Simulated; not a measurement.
# Re2ZnTe4, a composed functional: a self-consistent calculation at fixed positions

Program: an electronic-structure code (development build), plane waves with its own PAW datasets. The cell is a known structure type with other elements put in, then strained and with its atoms displaced. It was generated, and needn't be a real material.

## Input

Lengths are in Å, energies in eV and positions fractional. Keys for the starting density, mixing and convergence are left out.

```yaml
crystal:
  lattice:
    - [0.004986, 5.877902, 0.056291]
    - [5.946689, 0.004986, -0.066875]
    - [3.043945, 2.884116, -5.993917]
  atoms:
    - { symbol: Re, position: [0.537889, 0.495236, 0.999087] }
    - { symbol: Zn, position: [0.016483, 0.012493, 0.97928] }
    - { symbol: Re, position: [0.771318, 0.253716, 0.514358] }
    - { symbol: Te, position: [0.365016, 0.357253, 0.736502] }
    - { symbol: Te, position: [0.653338, 0.074903, 0.246187] }
    - { symbol: Te, position: [0.85025, 0.828282, 0.764564] }
    - { symbol: Te, position: [0.14058, 0.609305, 0.256122] }
kpoints:
  mp_grid: { grid: [4, 4, 3], shift: [0.5, 0.0, 0.0] }
magnetization:
  spin_polarized: false
scf:
  occupations: { method: gaussian, width: 0.1135 }
  lower_state_search: "off"
hamiltonian:
  pseudopotentials: { kind: paw }
  xc: { exchange: { slater: 0.76, rpw86: 0.24 }, correlation: lyp }
basis:
  ecutwfc: 420
```

## Result

- Free energy: -51764.5967 eV per cell, -7394.9424 eV per atom (its zero depends on the PAW datasets)
- Energy extrapolated to zero smearing: -51764.5750 eV per cell
- Valence electrons: 106
- k-points at the start of the run: 24
- Spin: not polarised

Electrons near each atom are the smooth valence density's integral over a sphere (radii in Å: Re 1.40, Zn 1.40, Te 1.40). The spheres may overlap, only waves up to 11 Å⁻¹ are summed, and the values aren't ionic charges.

| Atom | Electrons |
|---|---|
| Re 1 | 13.81 |
| Zn 2 | 11.55 |
| Re 3 | 13.60 |
| Te 4 | 14.23 |
| Te 5 | 14.16 |
| Te 6 | 14.55 |
| Te 7 | 14.24 |

Long-wave Fourier components of the smooth valence density, as its integral over the cell times exp(-iG·r), in electrons:

| h k l | d, Å | Re | Im |
|---|---|---|---|
| 0 0 1 | 5.987 | 10.6 | 2.50 |
| 0 1 1 | 5.374 | 2.64 | 10.2 |
| 1 0 0 | 5.316 | 0.03 | 15.3 |
| 0 1 0 | 5.278 | -2.49 | -9.66 |
| 1 0 1 | 5.236 | -3.21 | -8.06 |
| 1 1 1 | 4.184 | 10.8 | -5.78 |
| 1 -1 0 | 4.176 | 10.9 | 3.80 |
| 1 -1 -1 | 3.473 | 18.7 | -44.6 |
| 1 1 2 | 3.433 | 34.3 | -44.7 |
| 1 1 0 | 3.426 | 19.4 | 35.2 |
| 1 -1 1 | 3.378 | 35.8 | 36.2 |
| 0 1 2 | 3.349 | -5.66 | -9.63 |
| 1 0 -1 | 3.332 | 0.24 | -5.52 |
| 0 1 -1 | 3.280 | -0.31 | 10.8 |

This state isn't known to be the ground state.
